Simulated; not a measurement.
# La2Na6Mn2, PBE0: a self-consistent calculation at fixed positions

Program: an electronic-structure code (development build), plane waves with its own PAW datasets. The cell is a known structure type with other elements put in, at an estimated volume. It was generated, and needn't be a real material.

## Input

Lengths are in Å, energies in eV and positions fractional. Keys for the starting density, mixing and convergence are left out.

```yaml
crystal:
  lattice:
    - [3.264128, 1.88454, 5.251907]
    - [-3.264128, 1.88454, 5.251907]
    - [0.0, -3.769092, 5.251907]
  atoms:
    - { symbol: La, position: [0.75, 0.75, 0.75] }
    - { symbol: La, position: [0.25, 0.25, 0.25] }
    - { symbol: Na, position: [0.8067, 0.6933, 0.25] }
    - { symbol: Na, position: [0.25, 0.8067, 0.6933] }
    - { symbol: Na, position: [0.6933, 0.25, 0.8067] }
    - { symbol: Na, position: [0.1933, 0.3067, 0.75] }
    - { symbol: Na, position: [0.75, 0.1933, 0.3067] }
    - { symbol: Na, position: [0.3067, 0.75, 0.1933] }
    - { symbol: Mn, position: [0.0, 0.0, 0.0] }
    - { symbol: Mn, position: [0.5, 0.5, 0.5] }
kpoints:
  mp_grid: { grid: [2, 2, 2], shift: [0, 0, 0] }
magnetization:
  spin_polarized: false
scf:
  occupations: { method: fermi_dirac }
hamiltonian:
  pseudopotentials: { kind: paw }
  xc: pbe0
basis:
  ecutwfc: 420
```

## Result

The hybrid ran on the mesh above. Its free energy and density were then corrected to a 4×4×4 mesh, by adding the change that a PBE run showed between the two meshes.

- Free energy: -29202.1889 eV per cell, -2920.2189 eV per atom (its zero depends on the PAW datasets)
- Valence electrons: 106
- k-points at the start of the run: 4
- Spin: not polarised

Electrons near each atom are the smooth valence density's integral over a sphere (radii in Å: La 1.40, Na 1.40, Mn 1.40). The spheres may overlap, only waves up to 11 Å⁻¹ are summed, and the values aren't ionic charges.

| Atom | Electrons |
|---|---|
| La 1 | 8.18 |
| La 2 | 8.18 |
| Na 3 | 8.83 |
| Na 4 | 8.83 |
| Na 5 | 8.83 |
| Na 6 | 8.83 |
| Na 7 | 8.83 |
| Na 8 | 8.83 |
| Mn 9 | 14.38 |
| Mn 10 | 14.38 |

Long-wave Fourier components of the smooth valence density, as its integral over the cell times exp(-iG·r), in electrons:

| h k l | d, Å | Re | Im |
|---|---|---|---|
| 1 0 1 | 4.593 | 25.3 | 0.00 |
| 0 1 1 | 4.593 | 25.3 | 0.00 |
| 1 1 0 | 4.593 | 25.3 | 0.00 |
| 1 -1 0 | 3.264 | 15.4 | 0.00 |
| 0 1 -1 | 3.264 | 15.4 | 0.00 |
| 1 0 -1 | 3.264 | 15.4 | 0.00 |
| 2 1 1 | 3.232 | 18.4 | 0.00 |
| 1 1 2 | 3.232 | 18.4 | 0.00 |
| 1 2 1 | 3.232 | 18.4 | 0.00 |
| 2 0 1 | 2.772 | 17.1 | 0.00 |
| 0 2 1 | 2.772 | -17.1 | 0.00 |
| 1 0 2 | 2.772 | -17.1 | 0.00 |
| 2 1 0 | 2.772 | -17.1 | 0.00 |
| 0 1 2 | 2.772 | 17.1 | 0.00 |

This state isn't known to be the ground state.
